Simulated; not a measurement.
# O6Sr2GdRe, a composed functional: a self-consistent calculation at fixed positions

Program: an electronic-structure code (development build), plane waves with its own PAW datasets. The cell is strained, with displaced atoms. It was generated, and needn't be a real material.

## Input

Lengths are in Å, energies in eV and positions fractional. Keys for the starting density, mixing and convergence are left out.

```yaml
crystal:
  lattice:
    - [0.046156, 4.106491, 4.177011]
    - [4.190835, 0.037781, 4.185386]
    - [4.148484, 4.072514, 0.080133]
  atoms:
    - { symbol: O, position: [0.745135, 0.254086, 0.249623] }
    - { symbol: O, position: [0.248258, 0.749179, 0.251307] }
    - { symbol: O, position: [0.248053, 0.750312, 0.74832] }
    - { symbol: O, position: [0.747065, 0.256525, 0.750093] }
    - { symbol: O, position: [0.255037, 0.2479, 0.759321] }
    - { symbol: O, position: [0.751095, 0.749032, 0.240906] }
    - { symbol: Sr, position: [0.239484, 0.256133, 0.250288] }
    - { symbol: Sr, position: [0.753307, 0.746481, 0.744394] }
    - { symbol: Gd, position: [0.503138, 0.498218, 0.490557] }
    - { symbol: Re, position: [0.003189, 0.001283, 0.999006] }
kpoints:
  mp_grid: { grid: [4, 4, 4], shift: [0.0, 0.0, 0.5] }
magnetization:
  spin_polarized: false
scf:
  occupations: { method: fermi_dirac }
  lower_state_search: standard
hamiltonian:
  pseudopotentials: { kind: paw }
  xc: { exchange: r2scan, correlation: pbesol }
basis:
  ecutwfc: 500
```

## Result

- Free energy: -30796.3098 eV per cell, -3079.6310 eV per atom (its zero depends on the PAW datasets)
- Energy extrapolated to zero smearing: -30796.1891 eV per cell
- Valence electrons: 89
- k-points at the start of the run: 32
- Spin: not polarised

Electrons near each atom are the smooth valence density's integral over a sphere (radii in Å: O 0.95, Sr 1.40, Gd 1.40, Re 1.40). The spheres may overlap, only waves up to 11 Å⁻¹ are summed, and the values aren't ionic charges.

| Atom | Electrons |
|---|---|
| O 1 | 5.78 |
| O 2 | 5.79 |
| O 3 | 5.73 |
| O 4 | 5.76 |
| O 5 | 5.76 |
| O 6 | 5.75 |
| Sr 7 | 7.95 |
| Sr 8 | 7.95 |
| Gd 9 | 16.78 |
| Re 10 | 13.73 |

Long-wave Fourier components of the smooth valence density, as its integral over the cell times exp(-iG·r), in electrons:

| h k l | d, Å | Re | Im |
|---|---|---|---|
| 1 1 1 | 4.819 | -3.27 | -0.92 |
| 0 1 0 | 4.760 | -3.48 | -0.23 |
| 1 0 0 | 4.749 | -2.39 | 0.07 |
| 0 0 1 | 4.696 | -2.39 | -0.74 |
| 0 1 1 | 4.146 | 21.6 | 0.73 |
| 1 1 0 | 4.140 | 21.6 | -0.44 |
| 1 0 1 | 4.070 | 21.5 | -0.14 |
| 1 2 1 | 2.961 | 18.3 | 0.39 |
| 2 1 1 | 2.928 | 18.1 | 1.00 |
| 1 1 2 | 2.905 | 17.8 | 1.26 |
| 1 -1 0 | 2.904 | 17.9 | -1.01 |
| 1 0 -1 | 2.899 | 17.8 | -0.76 |
| 0 1 -1 | 2.877 | 17.7 | -0.97 |
| 2 2 1 | 2.520 | -1.36 | -0.74 |

This state isn't known to be the ground state.
